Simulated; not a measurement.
# Ce4As4Au4, PBE: a self-consistent calculation at fixed positions

Program: an electronic-structure code (development build), plane waves with its own PAW datasets. The cell is a slab in vacuum. It was generated, and needn't be a real material.

## Input

Lengths are in Å, energies in eV and positions fractional. Keys for the starting density, mixing and convergence are left out.

```yaml
crystal:
  lattice:
    - [9.687847, 0.0, 0.0]
    - [0.043116, 7.276178, 0.0]
    - [0.0, 0.0, 14.896501]
  atoms:
    - { symbol: Ce, position: [0.316083, 0.224544, 0.20073] }
    - { symbol: Ce, position: [0.825774, 0.262273, 0.056113] }
    - { symbol: Ce, position: [0.117847, 0.747496, 0.189667] }
    - { symbol: Ce, position: [0.667205, 0.784658, 0.06789] }
    - { symbol: As, position: [0.004998, 0.112013, 0.201805] }
    - { symbol: As, position: [0.547524, 0.389936, 0.066167] }
    - { symbol: As, position: [0.462042, 0.580835, 0.204144] }
    - { symbol: As, position: [0.959771, 0.889442, 0.064299] }
    - { symbol: Au, position: [0.625844, 0.098328, 0.211747] }
    - { symbol: Au, position: [0.146108, 0.418435, 0.072007] }
    - { symbol: Au, position: [0.829014, 0.558369, 0.203266] }
    - { symbol: Au, position: [0.366859, 0.891282, 0.077763] }
kpoints:
  mp_grid: { grid: [2, 3, 1], shift: [0.0, 0.0, 0.0] }
magnetization:
  spin_polarized: false
scf:
  occupations: { method: fermi_dirac }
  lower_state_search: "off"
hamiltonian:
  pseudopotentials: { kind: paw }
  xc: pbe
basis:
  ecutwfc: 420
```

## Result

- Free energy: -98324.5765 eV per cell, -8193.7147 eV per atom (its zero depends on the PAW datasets)
- Energy extrapolated to zero smearing: -98323.9982 eV per cell
- Valence electrons: 184
- k-points at the start of the run: 4
- Spin: not polarised

Electrons near each atom are the smooth valence density's integral over a sphere (radii in Å: Ce 1.40, As 1.40, Au 1.40). The spheres may overlap, only waves up to 11 Å⁻¹ are summed, and the values aren't ionic charges.

| Atom | Electrons |
|---|---|
| Ce 1 | 9.31 |
| Ce 2 | 9.33 |
| Ce 3 | 9.39 |
| Ce 4 | 9.31 |
| As 5 | 13.98 |
| As 6 | 13.96 |
| As 7 | 13.86 |
| As 8 | 14.13 |
| Au 9 | 17.73 |
| Au 10 | 17.78 |
| Au 11 | 17.75 |
| Au 12 | 17.77 |

Long-wave Fourier components of the smooth valence density, as its integral over the cell times exp(-iG·r), in electrons:

| h k l | d, Å | Re | Im |
|---|---|---|---|
| 0 0 1 | 14.896 | 108 | -123 |
| 1 0 0 | 9.688 | -1.52 | 6.74 |
| 1 0 1 | 8.121 | 6.75 | 2.01 |
| 1 0 -1 | 8.121 | -5.64 | -2.11 |
| 0 0 2 | 7.448 | -14.8 | -109 |
| 0 1 0 | 7.276 | -2.49 | -3.65 |
| 0 1 1 | 6.538 | -5.73 | 2.68 |
| 0 1 -1 | 6.538 | 2.40 | -0.75 |
| 1 0 2 | 5.905 | 0.80 | -7.92 |
| 1 0 -2 | 5.905 | 3.98 | -7.90 |
| 1 1 0 | 5.835 | 8.05 | 0.70 |
| 1 -1 0 | 5.801 | 2.40 | -1.15 |
| 1 1 1 | 5.433 | 5.67 | -4.90 |
| 1 1 -1 | 5.433 | 4.81 | 4.20 |

This state isn't known to be the ground state.
